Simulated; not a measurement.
# BaTiO3, a composed functional: a self-consistent calculation at fixed positions

Program: an electronic-structure code (development build), plane waves with its own PAW datasets. The cell matches entry 2100860 of the Crystallography Open Database, at 0.970 times its volume per atom.

## Input

Lengths are in Å, energies in eV and positions fractional. Keys for the starting density, mixing and convergence are left out.

```yaml
crystal:
  lattice:
    - [3.95903095, 0.0, 0.0]
    - [0.0, 3.95903095, 0.0]
    - [0.0, 0.0, 3.97704545]
  atoms:
    - { symbol: Ba, position: [0.0, 0.0, 0.0] }
    - { symbol: Ti, position: [0.5, 0.5, 0.5], spin: 1.0 }
    - { symbol: O, position: [0.5, 0.5, 0.0] }
    - { symbol: O, position: [0.5, 0.0, 0.5] }
    - { symbol: O, position: [0.0, 0.5, 0.5] }
kpoints:
  mp_grid: { grid: [3, 3, 3], shift: [0, 0, 0] }
magnetization:
  spin_polarized: true
scf:
  occupations: { method: fermi_dirac, width: 0.0152 }
hamiltonian:
  pseudopotentials: { kind: paw }
  xc:
    exchange: hjs_pbesol
    correlation: pbesol
    exx: { coeff: 0.289, omega: 0.183 }
basis:
  ecutwfc: 420
```

## Result

The hybrid ran on the mesh above. Its free energy and density were then corrected to a 5×5×5 mesh, by adding the change that a PBEsol run showed between the two meshes.

- Free energy: -10074.7009 eV per cell, -2014.9402 eV per atom (its zero depends on the PAW datasets)
- Valence electrons: 40
- k-points at the start of the run: 6
- Spin: collinear, with every site's spin moment under 0.01 μB

Electrons near each atom are the smooth valence density's integral over a sphere (radii in Å: Ba 1.40, Ti 1.40, O 0.95). The spheres may overlap, only waves up to 11 Å⁻¹ are summed, and the values aren't ionic charges.

| Atom | Electrons |
|---|---|
| Ba 1 | 7.44 |
| Ti 2 | 11.73 |
| O 3 | 5.75 |
| O 4 | 5.76 |
| O 5 | 5.76 |

Long-wave Fourier components of the smooth valence density, as its integral over the cell times exp(-iG·r), in electrons:

| h k l | d, Å | Re | Im |
|---|---|---|---|
| 0 0 1 | 3.977 | -8.46 | 0.00 |
| 0 1 0 | 3.959 | -8.45 | 0.00 |
| 1 0 0 | 3.959 | -8.45 | 0.00 |
| 0 1 1 | 2.806 | 5.34 | 0.00 |
| 0 1 -1 | 2.806 | 5.34 | 0.00 |
| 1 0 1 | 2.806 | 5.34 | 0.00 |
| 1 0 -1 | 2.806 | 5.34 | 0.00 |
| 1 1 0 | 2.800 | 5.32 | 0.00 |
| 1 -1 0 | 2.800 | 5.32 | 0.00 |
| 1 1 1 | 2.289 | 7.03 | 0.00 |
| 1 1 -1 | 2.289 | 7.03 | 0.00 |
| 1 -1 1 | 2.289 | 7.03 | 0.00 |
| 1 -1 -1 | 2.289 | 7.03 | 0.00 |
| 0 0 2 | 1.988 | 14.6 | 0.00 |

This state isn't known to be the ground state.
